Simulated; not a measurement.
# Ti2N4H2, r2SCAN: a self-consistent calculation at fixed positions

Program: an electronic-structure code (development build), plane waves with its own PAW datasets. The cell is a known structure type with other elements put in, at an estimated volume. It was generated, and needn't be a real material.

## Input

Lengths are in Å, energies in eV and positions fractional. Keys for the starting density, mixing and convergence are left out.

```yaml
crystal:
  lattice:
    - [1.660576, 2.876199, 0.0]
    - [-1.660576, 2.876199, 0.0]
    - [0.0, 0.0, 9.706481]
  atoms:
    - { symbol: Ti, position: [0.0, 0.0, 0.5], spin: 1.0 }
    - { symbol: Ti, position: [0.0, 0.0, 0.0], spin: 1.0 }
    - { symbol: "N", position: [0.6667, 0.6666, 0.3805] }
    - { symbol: "N", position: [0.3334, 0.3333, 0.8805] }
    - { symbol: "N", position: [0.6667, 0.6666, 0.1195] }
    - { symbol: "N", position: [0.3333, 0.3333, 0.6195] }
    - { symbol: H, position: [0.6667, 0.6666, 0.25] }
    - { symbol: H, position: [0.3334, 0.3333, 0.75] }
kpoints:
  mp_grid: { grid: [6, 6, 2], shift: [0.0, 0.0, 0.0] }
magnetization:
  spin_polarized: true
  magnetic_field: 391.08
scf:
  occupations: { method: fermi_dirac, width: 0.0197 }
hamiltonian:
  pseudopotentials: { kind: paw }
  xc: r2scan
basis:
  ecutwfc: 500
```

## Result

- Free energy: -6581.3892 eV per cell, -822.6737 eV per atom (its zero depends on the PAW datasets)
- Energy extrapolated to zero smearing: -6581.3864 eV per cell
- Valence electrons: 46
- k-points at the start of the run: 40
- Spin: collinear
- Total spin moment of the cell: about 0.4 μB

Electrons near each atom are the smooth valence density's integral over a sphere (radii in Å: Ti 1.40, N 1.02, H 0.66). The spheres may overlap, only waves up to 11 Å⁻¹ are summed, and the values aren't ionic charges. The spin moments are the program's own, from other spheres that don't overlap.

| Atom | Electrons | Spin moment, μB |
|---|---|---|
| Ti 1 | 10.74 | -0.03 |
| Ti 2 | 10.74 | -0.03 |
| N 3 | 4.73 | 0.05 |
| N 4 | 4.73 | 0.05 |
| N 5 | 4.73 | 0.05 |
| N 6 | 4.73 | 0.05 |
| H 7 | 0.76 | 0.00 |
| H 8 | 0.76 | 0.00 |

Long-wave Fourier components of the smooth valence density, as its integral over the cell times exp(-iG·r), in electrons:

| h k l | d, Å | Re | Im |
|---|---|---|---|
| 0 0 2 | 4.853 | 18.5 | 0.00 |
| 0 1 0 | 2.876 | 6.63 | 0.00 |
| 1 0 0 | 2.876 | 6.63 | 0.00 |
| 1 1 0 | 2.876 | 6.63 | 0.00 |
| 0 1 1 | 2.758 | 8.24 | 0.00 |
| 0 1 -1 | 2.758 | -8.24 | 0.00 |
| 1 0 1 | 2.758 | 8.24 | 0.00 |
| 1 0 -1 | 2.758 | -8.24 | 0.00 |
| 1 1 1 | 2.758 | -8.24 | 0.00 |
| 1 1 -1 | 2.758 | 8.24 | 0.00 |
| 0 1 2 | 2.474 | 12.1 | 0.00 |
| 0 1 -2 | 2.474 | 12.1 | 0.00 |
| 1 0 2 | 2.474 | 12.1 | 0.00 |
| 1 0 -2 | 2.474 | 12.1 | 0.00 |

This state isn't known to be the ground state.
